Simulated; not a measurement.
# Y2Zn4MgPbF6, PBE: a self-consistent calculation at fixed positions

Program: an electronic-structure code (development build), plane waves with its own PAW datasets. The cell is a stack of two films. It was generated, and needn't be a real material.

## Input

Lengths are in Å, energies in eV and positions fractional. Keys for the starting density, mixing and convergence are left out.

```yaml
crystal:
  lattice:
    - [5.390546, 0.024391, -0.043634]
    - [2.674148, -4.550799, -0.058105]
    - [-0.082454, 0.079181, 9.97381]
  atoms:
    - { symbol: "Y", position: [0.766667, 0.174458, 0.267162] }
    - { symbol: "Y", position: [0.094907, 0.499594, 0.381774] }
    - { symbol: Zn, position: [0.276964, 0.674143, 0.09351] }
    - { symbol: Zn, position: [0.414322, 0.849841, 0.323914] }
    - { symbol: Zn, position: [0.751113, 0.671477, 0.088826] }
    - { symbol: Zn, position: [0.267289, 0.177895, 0.087807] }
    - { symbol: Mg, position: [0.787326, 0.01513, 0.8968] }
    - { symbol: Pb, position: [0.449644, 0.688703, 0.682149] }
    - { symbol: F, position: [0.478606, 0.35245, 0.793061] }
    - { symbol: F, position: [0.092237, 0.013497, 0.794232] }
    - { symbol: F, position: [0.765155, 0.737608, 0.783498] }
    - { symbol: F, position: [0.424632, 0.025476, 0.566167] }
    - { symbol: F, position: [0.793312, 0.36553, 0.569158] }
    - { symbol: F, position: [0.124569, 0.662543, 0.567685] }
kpoints:
  mp_grid: { grid: [4, 4, 2], shift: [0.0, 0.5, 0.5] }
magnetization:
  spin_polarized: false
scf:
  occupations: { method: fermi_dirac }
  lower_state_search: "off"
hamiltonian:
  pseudopotentials: { kind: paw }
  xc: pbe
basis:
  ecutwfc: 420
```

## Result

- Free energy: -39656.5114 eV per cell, -2832.6080 eV per atom (its zero depends on the PAW datasets)
- Energy extrapolated to zero smearing: -39656.4057 eV per cell
- Valence electrons: 136
- k-points at the start of the run: 16
- Spin: not polarised

Electrons near each atom are the smooth valence density's integral over a sphere (radii in Å: Y 1.40, Zn 1.40, Mg 1.40, Pb 1.40, F 0.96). The spheres may overlap, only waves up to 11 Å⁻¹ are summed, and the values aren't ionic charges.

| Atom | Electrons |
|---|---|
| Y 1 | 8.92 |
| Y 2 | 8.93 |
| Zn 3 | 11.24 |
| Zn 4 | 11.24 |
| Zn 5 | 11.24 |
| Zn 6 | 11.20 |
| Mg 7 | 9.51 |
| Pb 8 | 12.26 |
| F 9 | 6.73 |
| F 10 | 6.72 |
| F 11 | 6.75 |
| F 12 | 6.67 |
| F 13 | 6.66 |
| F 14 | 6.74 |

Long-wave Fourier components of the smooth valence density, as its integral over the cell times exp(-iG·r), in electrons:

| h k l | d, Å | Re | Im |
|---|---|---|---|
| 0 0 1 | 9.972 | 4.14 | 0.40 |
| 0 0 2 | 4.986 | -9.31 | -15.5 |
| 1 0 0 | 4.660 | -12.0 | -6.22 |
| 1 1 0 | 4.622 | 0.89 | -7.61 |
| 0 1 0 | 4.562 | 2.09 | 19.1 |
| 1 0 -1 | 4.231 | 10.9 | 8.20 |
| 1 1 -1 | 4.229 | 3.06 | -3.26 |
| 1 0 1 | 4.212 | -7.10 | 2.25 |
| 0 1 -1 | 4.174 | 10.3 | -1.95 |
| 1 1 1 | 4.158 | -7.10 | 18.2 |
| 0 1 1 | 4.124 | 5.22 | 1.96 |
| 1 1 -2 | 3.428 | -0.37 | 2.65 |
| 1 0 -2 | 3.415 | 21.7 | -13.8 |
| 1 0 2 | 3.394 | -2.53 | 2.17 |

This state isn't known to be the ground state.
